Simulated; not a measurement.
# Fe2Cl2O2, a composed functional: a self-consistent calculation at fixed positions

Program: an electronic-structure code (development build), plane waves with its own PAW datasets. The cell matches entry 2106381 of the Crystallography Open Database, at 1.002 times its volume per atom.

## Input

Lengths are in Å, energies in eV and positions fractional. Keys for the starting density, mixing and convergence are left out.

```yaml
crystal:
  lattice:
    - [3.78182888, 0.0, 0.0]
    - [0.0, 7.92083049, 0.0]
    - [0.0, 0.0, 3.30359761]
  atoms:
    - { symbol: Fe, position: [0.25, 0.11568, 0.75], spin: 4.0 }
    - { symbol: Fe, position: [0.75, 0.88432, 0.25], spin: -4.0 }
    - { symbol: Cl, position: [0.25, 0.33003, 0.25], spin: 0.0 }
    - { symbol: Cl, position: [0.75, 0.66997, 0.75], spin: 0.0 }
    - { symbol: O, position: [0.25, 0.95168, 0.25], spin: 0.0 }
    - { symbol: O, position: [0.75, 0.04832, 0.75], spin: 0.0 }
kpoints:
  mp_grid: { grid: [5, 3, 5], shift: [0, 0, 0] }
magnetization:
  spin_polarized: true
scf:
  occupations: { method: fermi_dirac }
hamiltonian:
  pseudopotentials: { kind: paw }
  xc: { exchange: pbe, correlation: pbe, exx: { coeff: 0.09 } }
basis:
  ecutwfc: 420
```

## Result

- Free energy: -12255.9739 eV per cell, -2042.6623 eV per atom (its zero depends on the PAW datasets)
- Energy extrapolated to zero smearing: -12255.9732 eV per cell
- Valence electrons: 58
- k-points at the start of the run: 18
- Spin: collinear
- Total spin moment of the cell: about 0.0 μB

Electrons near each atom are the smooth valence density's integral over a sphere (radii in Å: Fe 1.40, Cl 1.28, O 0.95). The spheres may overlap, only waves up to 11 Å⁻¹ are summed, and the values aren't ionic charges. The spin moments are the program's own, from other spheres that don't overlap.

| Atom | Electrons | Spin moment, μB |
|---|---|---|
| Fe 1 | 15.62 | 3.78 |
| Fe 2 | 15.62 | -3.78 |
| Cl 3 | 6.25 | 0.20 |
| Cl 4 | 6.25 | -0.20 |
| O 5 | 5.74 | -0.03 |
| O 6 | 5.74 | 0.03 |

Long-wave Fourier components of the smooth valence density, as its integral over the cell times exp(-iG·r), in electrons:

| h k l | d, Å | Re | Im |
|---|---|---|---|
| 0 1 0 | 7.921 | 27.2 | 0.00 |
| 0 2 0 | 3.960 | 6.25 | 0.00 |
| 1 1 0 | 3.413 | -20.1 | 0.00 |
| 1 -1 0 | 3.413 | 20.1 | 0.00 |
| 0 1 1 | 3.049 | 11.3 | 0.00 |
| 0 1 -1 | 3.049 | -11.3 | 0.00 |
| 1 2 0 | 2.735 | -11.2 | 0.00 |
| 1 -2 0 | 2.735 | 11.2 | 0.00 |
| 0 3 0 | 2.640 | -1.16 | 0.00 |
| 0 2 1 | 2.537 | 29.0 | 0.00 |
| 0 2 -1 | 2.537 | -29.0 | 0.00 |
| 1 0 1 | 2.488 | 7.06 | 0.00 |
| 1 0 -1 | 2.488 | -7.06 | 0.00 |
| 1 1 1 | 2.374 | 9.43 | 0.00 |

This state isn't known to be the ground state.
